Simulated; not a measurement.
# H8F2N2, PBE: a self-consistent calculation at fixed positions

Program: an electronic-structure code (development build), plane waves with its own PAW datasets. The cell comes from a database entry, at a slightly scaled volume.

## Input

Lengths are in Å, energies in eV and positions fractional. Keys for the starting density, mixing and convergence are left out.

```yaml
crystal:
  lattice:
    - [2.211459, 3.830358, 0.0]
    - [-2.211459, 3.830358, 0.0]
    - [0.0, 0.0, 7.137707]
  atoms:
    - { symbol: H, position: [0.457536, 0.084928, 0.428051] }
    - { symbol: H, position: [0.915072, 0.542464, 0.928051] }
    - { symbol: H, position: [0.457587, 0.457571, 0.428071] }
    - { symbol: H, position: [0.542429, 0.915158, 0.928071] }
    - { symbol: H, position: [0.084842, 0.457571, 0.428071] }
    - { symbol: H, position: [0.542429, 0.542413, 0.928071] }
    - { symbol: H, position: [0.3333, 0.3334, 0.217] }
    - { symbol: H, position: [0.6666, 0.6667, 0.717] }
    - { symbol: F, position: [0.3333, 0.3334, 0.0] }
    - { symbol: F, position: [0.6666, 0.6667, 0.5] }
    - { symbol: "N", position: [0.3333, 0.3334, 0.3781] }
    - { symbol: "N", position: [0.6666, 0.6667, 0.8781] }
kpoints:
  mp_grid: { grid: [5, 5, 3], shift: [0.0, 0.0, 0.5] }
magnetization:
  spin_polarized: false
scf:
  occupations: { method: fermi_dirac }
  lower_state_search: "off"
hamiltonian:
  pseudopotentials: { kind: paw }
  xc: pbe
basis:
  ecutwfc: 420
```

## Result

- Free energy: -2516.9244 eV per cell, -209.7437 eV per atom (its zero depends on the PAW datasets)
- Energy extrapolated to zero smearing: -2516.9244 eV per cell
- Valence electrons: 32
- k-points at the start of the run: 24
- Spin: not polarised

Electrons near each atom are the smooth valence density's integral over a sphere (radii in Å: H 0.66, F 0.96, N 1.02). The spheres may overlap, only waves up to 11 Å⁻¹ are summed, and the values aren't ionic charges.

| Atom | Electrons |
|---|---|
| H 1 | 0.96 |
| H 2 | 0.96 |
| H 3 | 0.96 |
| H 4 | 0.96 |
| H 5 | 0.96 |
| H 6 | 0.96 |
| H 7 | 0.75 |
| H 8 | 0.75 |
| F 9 | 6.71 |
| F 10 | 6.71 |
| N 11 | 5.65 |
| N 12 | 5.65 |

Long-wave Fourier components of the smooth valence density, as its integral over the cell times exp(-iG·r), in electrons:

| h k l | d, Å | Re | Im |
|---|---|---|---|
| 0 1 0 | 3.830 | -12.2 | 0.00 |
| 1 0 0 | 3.830 | -12.2 | 0.00 |
| 1 1 0 | 3.830 | -12.2 | 0.00 |
| 0 0 2 | 3.569 | 13.5 | 10.3 |
| 0 1 1 | 3.375 | -6.10 | -4.50 |
| 0 1 -1 | 3.375 | 6.09 | -4.51 |
| 1 0 1 | 3.375 | -6.09 | -4.51 |
| 1 0 -1 | 3.375 | 6.10 | -4.50 |
| 1 1 1 | 3.375 | 6.10 | 4.51 |
| 1 1 -1 | 3.375 | -6.10 | 4.51 |
| 0 1 2 | 2.611 | -5.38 | -3.76 |
| 0 1 -2 | 2.611 | -5.38 | 3.76 |
| 1 0 2 | 2.611 | -5.38 | -3.76 |
| 1 0 -2 | 2.611 | -5.38 | 3.76 |

This state isn't known to be the ground state.
